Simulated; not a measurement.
# Ru5Gd, HSE06: a self-consistent calculation at fixed positions

Program: an electronic-structure code (development build), plane waves with its own PAW datasets. The cell is a known structure type with other elements put in, at an estimated volume. It was generated, and needn't be a real material.

## Input

Lengths are in Å, energies in eV and positions fractional. Keys for the starting density, mixing and convergence are left out.

```yaml
crystal:
  lattice:
    - [2.567597, 4.447203, 0.0]
    - [-2.567597, 4.447203, 0.0]
    - [0.0, 0.0, 4.133281]
  atoms:
    - { symbol: Ru, position: [0.5, 0.5, 0.5], spin: 2.0 }
    - { symbol: Ru, position: [0.5, 0.0, 0.5], spin: -2.0 }
    - { symbol: Ru, position: [0.0, 0.5, 0.5], spin: 2.0 }
    - { symbol: Gd, position: [0.0, 0.0, 0.0], spin: -7.0 }
    - { symbol: Ru, position: [0.3333, 0.3334, 0.0], spin: 2.0 }
    - { symbol: Ru, position: [0.6666, 0.6667, 0.0], spin: -2.0 }
kpoints:
  mp_grid: { grid: [4, 4, 4], shift: [0, 0, 0] }
magnetization:
  spin_polarized: true
scf:
  occupations: { method: cold, width: 0.0265 }
hamiltonian:
  pseudopotentials: { kind: paw }
  xc: hse06
basis:
  ecutwfc: 420
```

## Result

- Free energy: -38735.6098 eV per cell, -6455.9350 eV per atom (its zero depends on the PAW datasets)
- Energy extrapolated to zero smearing: -38735.6099 eV per cell
- Valence electrons: 98
- k-points at the start of the run: 30
- Spin: collinear
- Total spin moment of the cell: about -2.0 μB

Electrons near each atom are the smooth valence density's integral over a sphere (radii in Å: Ru 1.40, Gd 1.40). The spheres may overlap, only waves up to 11 Å⁻¹ are summed, and the values aren't ionic charges. The spin moments are the program's own, from other spheres that don't overlap.

| Atom | Electrons | Spin moment, μB |
|---|---|---|
| Ru 1 | 15.59 | 0.81 |
| Ru 2 | 15.59 | 0.81 |
| Ru 3 | 15.59 | 0.82 |
| Gd 4 | 15.78 | -7.12 |
| Ru 5 | 15.53 | 1.37 |
| Ru 6 | 15.53 | 1.37 |

Long-wave Fourier components of the smooth valence density, as its integral over the cell times exp(-iG·r), in electrons:

| h k l | d, Å | Re | Im |
|---|---|---|---|
| 0 1 0 | 4.447 | -11.5 | 0.00 |
| 1 0 0 | 4.447 | -11.5 | 0.00 |
| 1 1 0 | 4.447 | -11.5 | 0.00 |
| 0 0 1 | 4.133 | 0.96 | 0.00 |
| 0 1 1 | 3.028 | 10.4 | 0.00 |
| 0 1 -1 | 3.028 | 10.4 | 0.00 |
| 1 0 1 | 3.028 | 10.4 | 0.00 |
| 1 0 -1 | 3.028 | 10.4 | 0.00 |
| 1 1 1 | 3.028 | 10.4 | 0.00 |
| 1 1 -1 | 3.028 | 10.4 | 0.00 |
| 1 -1 0 | 2.568 | 17.0 | 0.01 |
| 1 2 0 | 2.568 | 17.0 | -0.01 |
| 2 1 0 | 2.568 | 17.0 | 0.01 |
| 0 2 0 | 2.224 | 21.1 | 0.00 |

This state isn't known to be the ground state.
